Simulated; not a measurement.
# CoS4Mo2, PBE: a self-consistent calculation at fixed positions

Program: an electronic-structure code (development build), plane waves with its own PAW datasets. The cell is a slab in vacuum. It was generated, and needn't be a real material.

## Input

Lengths are in Å, energies in eV and positions fractional. Keys for the starting density, mixing and convergence are left out.

```yaml
crystal:
  lattice:
    - [6.382188, 0.0, 0.0]
    - [-2.433438, 5.572013, 0.0]
    - [0.0, 0.0, 12.576615]
  atoms:
    - { symbol: Co, position: [0.958598, 0.958574, 0.110104] }
    - { symbol: S, position: [0.600571, 0.956008, 0.208073] }
    - { symbol: S, position: [0.249173, 0.991444, 0.030782] }
    - { symbol: S, position: [0.108649, 0.375866, 0.135543] }
    - { symbol: S, position: [0.68056, 0.520759, 0.096954] }
    - { symbol: Mo, position: [0.40842, 0.229058, 0.190214] }
    - { symbol: Mo, position: [0.445302, 0.676898, 0.074558] }
kpoints:
  mp_grid: { grid: [3, 3, 1], shift: [0.0, 0.0, 0.0] }
magnetization:
  spin_polarized: false
scf:
  occupations: { method: fermi_dirac }
  lower_state_search: "off"
hamiltonian:
  pseudopotentials: { kind: paw }
  xc: pbe
basis:
  ecutwfc: 420
```

## Result

- Free energy: -18644.2410 eV per cell, -2663.4630 eV per atom (its zero depends on the PAW datasets)
- Energy extrapolated to zero smearing: -18644.0846 eV per cell
- Valence electrons: 69
- k-points at the start of the run: 5
- Spin: not polarised

Electrons near each atom are the smooth valence density's integral over a sphere (radii in Å: Co 1.39, S 1.32, Mo 1.40). The spheres may overlap, only waves up to 11 Å⁻¹ are summed, and the values aren't ionic charges.

| Atom | Electrons |
|---|---|
| Co 1 | 16.70 |
| S 2 | 5.38 |
| S 3 | 5.47 |
| S 4 | 5.37 |
| S 5 | 5.74 |
| Mo 6 | 12.64 |
| Mo 7 | 12.91 |

Long-wave Fourier components of the smooth valence density, as the integral over the cell of the density times exp(-iG·r), in electrons:

| h k l | d, Å | Re | Im |
|---|---|---|---|
| 0 0 1 | 12.577 | 45.4 | -43.4 |
| 0 0 2 | 6.288 | 2.61 | -47.3 |
| 1 0 0 | 5.849 | -7.75 | -6.91 |
| 0 1 0 | 5.572 | 12.6 | 1.70 |
| 1 0 1 | 5.303 | -4.71 | 1.18 |
| 1 0 -1 | 5.303 | 1.23 | -11.1 |
| 1 -1 0 | 5.207 | 20.1 | 0.76 |
| 0 1 1 | 5.094 | 3.26 | -1.88 |
| 0 1 -1 | 5.094 | 11.1 | 15.1 |
| 1 -1 1 | 4.811 | 14.6 | -10.4 |
| 1 -1 -1 | 4.811 | 15.4 | 14.9 |
| 1 0 2 | 4.283 | 2.54 | -1.30 |
| 1 0 -2 | 4.283 | 7.42 | -1.59 |
| 0 0 3 | 4.192 | -18.4 | -23.7 |

This state isn't known to be the ground state. Spin polarisation was switched off, and a magnetic state may lie much lower.
